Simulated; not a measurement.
# Al4P4Li2Cl4, RPBE: a self-consistent calculation at fixed positions

Program: an electronic-structure code (development build), plane waves with its own PAW datasets. The cell is a stack of two films. It was generated, and needn't be a real material.

## Input

Lengths are in Å, energies in eV and positions fractional. Keys for the starting density, mixing and convergence are left out.

```yaml
crystal:
  lattice:
    - [4.077903, 0.046521, 0.045751]
    - [-2.07924, -3.522286, 0.027618]
    - [0.219258, -0.279424, 19.888504]
  atoms:
    - { symbol: Al, position: [0.61445, 0.183096, 0.04816] }
    - { symbol: Al, position: [0.320788, 0.534708, 0.184862] }
    - { symbol: Al, position: [0.937001, 0.828012, 0.338251] }
    - { symbol: Al, position: [0.593847, 0.210553, 0.470655] }
    - { symbol: P, position: [0.238434, 0.511401, 0.068551] }
    - { symbol: P, position: [0.952874, 0.880784, 0.218405] }
    - { symbol: P, position: [0.589321, 0.176034, 0.34836] }
    - { symbol: P, position: [0.21816, 0.463311, 0.504142] }
    - { symbol: Li, position: [0.269104, 0.845971, 0.685672] }
    - { symbol: Li, position: [0.682851, 0.543827, 0.883007] }
    - { symbol: Cl, position: [0.633969, 0.526817, 0.730659] }
    - { symbol: Cl, position: [0.982554, 0.216092, 0.940975] }
    - { symbol: Cl, position: [0.023956, 0.157443, 0.623707] }
    - { symbol: Cl, position: [0.316578, 0.8755, 0.838182] }
kpoints:
  mp_grid: { grid: [5, 5, 1], shift: [0.5, 0.0, 0.5] }
magnetization:
  spin_polarized: false
scf:
  occupations: { method: fermi_dirac }
  lower_state_search: "off"
hamiltonian:
  pseudopotentials: { kind: paw }
  xc: rpbe
basis:
  ecutwfc: 420
```

## Result

- Free energy: -9950.1332 eV per cell, -710.7238 eV per atom (its zero depends on the PAW datasets)
- Energy extrapolated to zero smearing: -9950.0805 eV per cell
- Valence electrons: 66
- k-points at the start of the run: 13
- Spin: not polarised

Electrons near each atom are the smooth valence density's integral over a sphere (radii in Å: Al 1.40, P 1.39, Li 1.40, Cl 1.28). The spheres may overlap, only waves up to 11 Å⁻¹ are summed, and the values aren't ionic charges.

| Atom | Electrons |
|---|---|
| Al 1 | 2.13 |
| Al 2 | 2.26 |
| Al 3 | 2.33 |
| Al 4 | 2.19 |
| P 5 | 4.78 |
| P 6 | 4.70 |
| P 7 | 4.75 |
| P 8 | 4.46 |
| Li 9 | 2.72 |
| Li 10 | 2.70 |
| Cl 11 | 6.17 |
| Cl 12 | 6.23 |
| Cl 13 | 6.12 |
| Cl 14 | 6.22 |

Long-wave Fourier components of the smooth valence density, as its integral over the cell times exp(-iG·r), in electrons:

| h k l | d, Å | Re | Im |
|---|---|---|---|
| 0 0 1 | 19.878 | 2.59 | 7.63 |
| 0 0 2 | 9.939 | -2.79 | 1.72 |
| 0 0 3 | 6.626 | 2.04 | 2.31 |
| 0 0 4 | 4.970 | -2.57 | 2.70 |
| 0 0 5 | 3.976 | -4.71 | -2.44 |
| 1 -1 0 | 3.558 | 1.47 | 2.71 |
| 1 -1 1 | 3.506 | -0.51 | 2.28 |
| 1 -1 -1 | 3.499 | -2.69 | 1.14 |
| 0 1 0 | 3.497 | -0.43 | -3.15 |
| 1 0 0 | 3.487 | 2.94 | -3.23 |
| 0 1 1 | 3.461 | -1.99 | 0.76 |
| 1 0 1 | 3.454 | 2.50 | -1.67 |
| 0 1 -1 | 3.428 | -0.29 | 3.30 |
| 1 0 -1 | 3.414 | -0.70 | 0.91 |

This state isn't known to be the ground state.
